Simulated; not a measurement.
# Se6Rh2Nd2, a composed functional: a self-consistent calculation at fixed positions

Program: an electronic-structure code (development build), plane waves with its own PAW datasets. The cell is a known structure type with other elements put in, at an estimated volume. It was generated, and needn't be a real material.

## Input

Lengths are in Å, energies in eV and positions fractional. Keys for the starting density, mixing and convergence are left out.

```yaml
crystal:
  lattice:
    - [3.91766, 0.0, 0.0]
    - [1.95883, -6.386819, 0.0]
    - [0.0, 0.0, -9.652434]
  atoms:
    - { symbol: Se, position: [0.088, 0.824, 0.75] }
    - { symbol: Se, position: [0.912, 0.176, 0.25] }
    - { symbol: Rh, position: [0.0, 0.0, 0.0] }
    - { symbol: Rh, position: [0.0, 0.0, 0.5] }
    - { symbol: Se, position: [0.35551, 0.28898, 0.9366] }
    - { symbol: Se, position: [0.64449, 0.71102, 0.4366] }
    - { symbol: Se, position: [0.64449, 0.71102, 0.0634] }
    - { symbol: Se, position: [0.35551, 0.28898, 0.5634] }
    - { symbol: Nd, position: [0.74853, 0.50294, 0.75] }
    - { symbol: Nd, position: [0.25147, 0.49706, 0.25] }
kpoints:
  mp_grid: { grid: [5, 3, 2], shift: [0.5, 0.5, 0.5] }
magnetization:
  spin_polarized: false
scf:
  occupations: { method: cold, width: 0.2953 }
  lower_state_search: "off"
hamiltonian:
  pseudopotentials: { kind: paw }
  xc: { exchange: slater, correlation: none }
basis:
  ecutwfc: 420
```

## Result

- Free energy: -58096.7128 eV per cell, -5809.6713 eV per atom (its zero depends on the PAW datasets)
- Energy extrapolated to zero smearing: -58096.4588 eV per cell
- Valence electrons: 158
- k-points at the start of the run: 8
- Spin: not polarised

Electrons near each atom are the smooth valence density's integral over a sphere (radii in Å: Se 1.40, Rh 1.40, Nd 1.40). The spheres may overlap, only waves up to 11 Å⁻¹ are summed, and the values aren't ionic charges.

| Atom | Electrons |
|---|---|
| Se 1 | 14.99 |
| Se 2 | 14.99 |
| Rh 3 | 15.88 |
| Rh 4 | 15.88 |
| Se 5 | 14.90 |
| Se 6 | 14.90 |
| Se 7 | 14.90 |
| Se 8 | 14.90 |
| Nd 9 | 11.48 |
| Nd 10 | 11.48 |

Long-wave Fourier components of the smooth valence density, as its integral over the cell times exp(-iG·r), in electrons:

| h k l | d, Å | Re | Im |
|---|---|---|---|
| 0 1 0 | 6.387 | 6.51 | 0.00 |
| 0 1 1 | 5.326 | -4.40 | 0.00 |
| 0 1 -1 | 5.326 | 4.40 | 0.00 |
| 0 0 2 | 4.826 | 18.7 | 0.00 |
| 0 1 2 | 3.850 | 22.4 | 0.00 |
| 0 1 -2 | 3.850 | 22.4 | 0.00 |
| 1 0 0 | 3.745 | 15.2 | 0.00 |
| 1 1 0 | 3.745 | 15.2 | 0.00 |
| 1 0 1 | 3.492 | 11.7 | 0.00 |
| 1 0 -1 | 3.492 | -11.7 | 0.00 |
| 1 1 1 | 3.492 | -11.7 | 0.00 |
| 1 1 -1 | 3.492 | 11.7 | 0.00 |
| 0 2 0 | 3.193 | -17.0 | 0.00 |
| 0 2 1 | 3.032 | -25.0 | 0.00 |

This state isn't known to be the ground state.
